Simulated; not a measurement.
# Ca2Cl4I3CsGe, a composed functional: a self-consistent calculation at fixed positions

Program: an electronic-structure code (development build), plane waves with its own PAW datasets. The cell is a stack of two films. It was generated, and needn't be a real material.

## Input

Lengths are in Å, energies in eV and positions fractional. Keys for the starting density, mixing and convergence are left out.

```yaml
crystal:
  lattice:
    - [6.060063, 0.010907, -0.051054]
    - [0.082701, 6.205215, 0.057586]
    - [-0.089489, 0.100447, 10.716129]
  atoms:
    - { symbol: Ca, position: [0.55005, 0.823887, 0.300933] }
    - { symbol: Ca, position: [0.059685, 0.344635, 0.108147] }
    - { symbol: Cl, position: [0.85326, 0.130432, 0.31059] }
    - { symbol: Cl, position: [0.309497, 0.51377, 0.302246] }
    - { symbol: Cl, position: [0.352582, 0.016119, 0.115372] }
    - { symbol: Cl, position: [0.788289, 0.633293, 0.097461] }
    - { symbol: I, position: [0.074133, 0.730032, 0.850874] }
    - { symbol: I, position: [0.565767, 0.73711, 0.583157] }
    - { symbol: I, position: [0.068581, 0.223342, 0.59669] }
    - { symbol: Cs, position: [0.563905, 0.280134, 0.861253] }
    - { symbol: Ge, position: [0.089877, 0.779257, 0.604002] }
kpoints:
  mp_grid: { grid: [3, 3, 2], shift: [0.5, 0.5, 0.5] }
magnetization:
  spin_polarized: false
scf:
  occupations: { method: fermi_dirac }
  lower_state_search: "off"
hamiltonian:
  pseudopotentials: { kind: paw }
  xc:
    exchange: { pbe: { weight: 1.0, kappa: 1.083, mu: 0.2277 } }
    correlation: pbe
basis:
  ecutwfc: 420
```

## Result

- Free energy: -40553.5496 eV per cell, -3686.6863 eV per atom (its zero depends on the PAW datasets)
- Energy extrapolated to zero smearing: -40553.5494 eV per cell
- Valence electrons: 122
- k-points at the start of the run: 9
- Spin: not polarised

Electrons near each atom are the smooth valence density's integral over a sphere (radii in Å: Ca 1.40, Cl 1.28, I 1.40, Cs 1.40, Ge 1.40). The spheres may overlap, only waves up to 11 Å⁻¹ are summed, and the values aren't ionic charges.

| Atom | Electrons |
|---|---|
| Ca 1 | 8.52 |
| Ca 2 | 8.47 |
| Cl 3 | 6.24 |
| Cl 4 | 6.28 |
| Cl 5 | 6.28 |
| Cl 6 | 6.30 |
| I 7 | 15.14 |
| I 8 | 15.13 |
| I 9 | 15.09 |
| Cs 10 | 6.68 |
| Ge 11 | 12.53 |

Long-wave Fourier components of the smooth valence density, as its integral over the cell times exp(-iG·r), in electrons:

| h k l | d, Å | Re | Im |
|---|---|---|---|
| 0 0 1 | 10.714 | -13.3 | 9.16 |
| 0 1 0 | 6.204 | -0.40 | 21.1 |
| 1 0 0 | 6.059 | 16.5 | -11.2 |
| 0 1 1 | 5.413 | -19.3 | -8.78 |
| 0 0 2 | 5.357 | -1.06 | -24.4 |
| 0 1 -1 | 5.326 | 4.47 | -7.60 |
| 1 0 -1 | 5.313 | -5.26 | -14.8 |
| 1 0 1 | 5.236 | 9.99 | 16.6 |
| 1 1 0 | 4.368 | -4.18 | -10.3 |
| 1 -1 0 | 4.302 | -0.82 | 11.1 |
| 0 1 2 | 4.093 | -2.76 | -2.99 |
| 1 0 -2 | 4.048 | 9.44 | 10.9 |
| 1 1 1 | 4.046 | -17.7 | 27.6 |
| 1 1 -1 | 4.044 | 3.56 | 3.47 |

This state isn't known to be the ground state.
